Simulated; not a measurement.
# ScS3, revPBE0: a self-consistent calculation at fixed positions

Program: an electronic-structure code (development build), plane waves with its own PAW datasets. The system is an isolated atom, molecule or cluster in a periodic box.

## Input

Lengths are in Å, energies in eV and positions fractional. Keys for the starting density, mixing and convergence are left out.

```yaml
crystal:
  lattice:
    - [14.965299, 0.0, 0.0]
    - [0.0, 14.965299, 0.0]
    - [0.0, 0.0, 14.965299]
  atoms:
    - { symbol: Sc, position: [0.5, 0.5, 0.5] }
    - { symbol: S, position: [0.636066889, 0.5, 0.555898566] }
    - { symbol: S, position: [0.431966556, 0.617837382, 0.555898566] }
    - { symbol: S, position: [0.431966556, 0.382162618, 0.555898566] }
kpoints:
  mp_grid: { grid: [1, 1, 1], shift: [0, 0, 0] }
magnetization:
  spin_polarized: true
scf:
  occupations: { method: fermi_dirac }
hamiltonian:
  pseudopotentials: { kind: paw }
  xc: revpbe0
basis:
  ecutwfc: 420
```

## Result

- Free energy: -4850.4558 eV per cell, -1212.6139 eV per atom (its zero depends on the PAW datasets)
- Energy extrapolated to zero smearing: -4850.4558 eV per cell
- Valence electrons: 29
- k-points at the start of the run: 1
- Spin: collinear
- Total spin moment of the cell: about 1.0 μB

Electrons near each atom are the smooth valence density's integral over a sphere (radii in Å: Sc 1.40, S 1.32). The spheres may overlap, only waves up to 11 Å⁻¹ are summed, and the values aren't ionic charges. The spin moments are the program's own, from other spheres that don't overlap.

| Atom | Electrons | Spin moment, μB |
|---|---|---|
| Sc 1 | 10.18 | -0.01 |
| S 2 | 5.15 | -0.40 |
| S 3 | 5.16 | 0.39 |
| S 4 | 5.14 | 0.52 |

Long-wave Fourier components of the smooth valence density, as its integral over the cell times exp(-iG·r), in electrons:

| h k l | d, Å | Re | Im |
|---|---|---|---|
| 0 0 1 | 14.965 | -27.0 | 6.31 |
| 0 1 0 | 14.965 | -24.9 | 0.03 |
| 1 0 0 | 14.965 | -24.9 | -0.45 |
| 0 1 1 | 10.582 | 23.3 | -5.08 |
| 0 1 -1 | 10.582 | 23.3 | 5.02 |
| 1 0 1 | 10.582 | 23.5 | -4.64 |
| 1 0 -1 | 10.582 | 23.2 | 5.46 |
| 1 1 0 | 10.582 | 21.4 | -0.87 |
| 1 -1 0 | 10.582 | 21.4 | -0.84 |
| 1 1 1 | 8.640 | -19.9 | 4.73 |
| 1 1 -1 | 8.640 | -20.4 | -3.19 |
| 1 -1 1 | 8.640 | -19.8 | 4.73 |
| 1 -1 -1 | 8.640 | -20.4 | -3.20 |
| 0 0 2 | 7.483 | 21.8 | -10.6 |

This state isn't known to be the ground state.
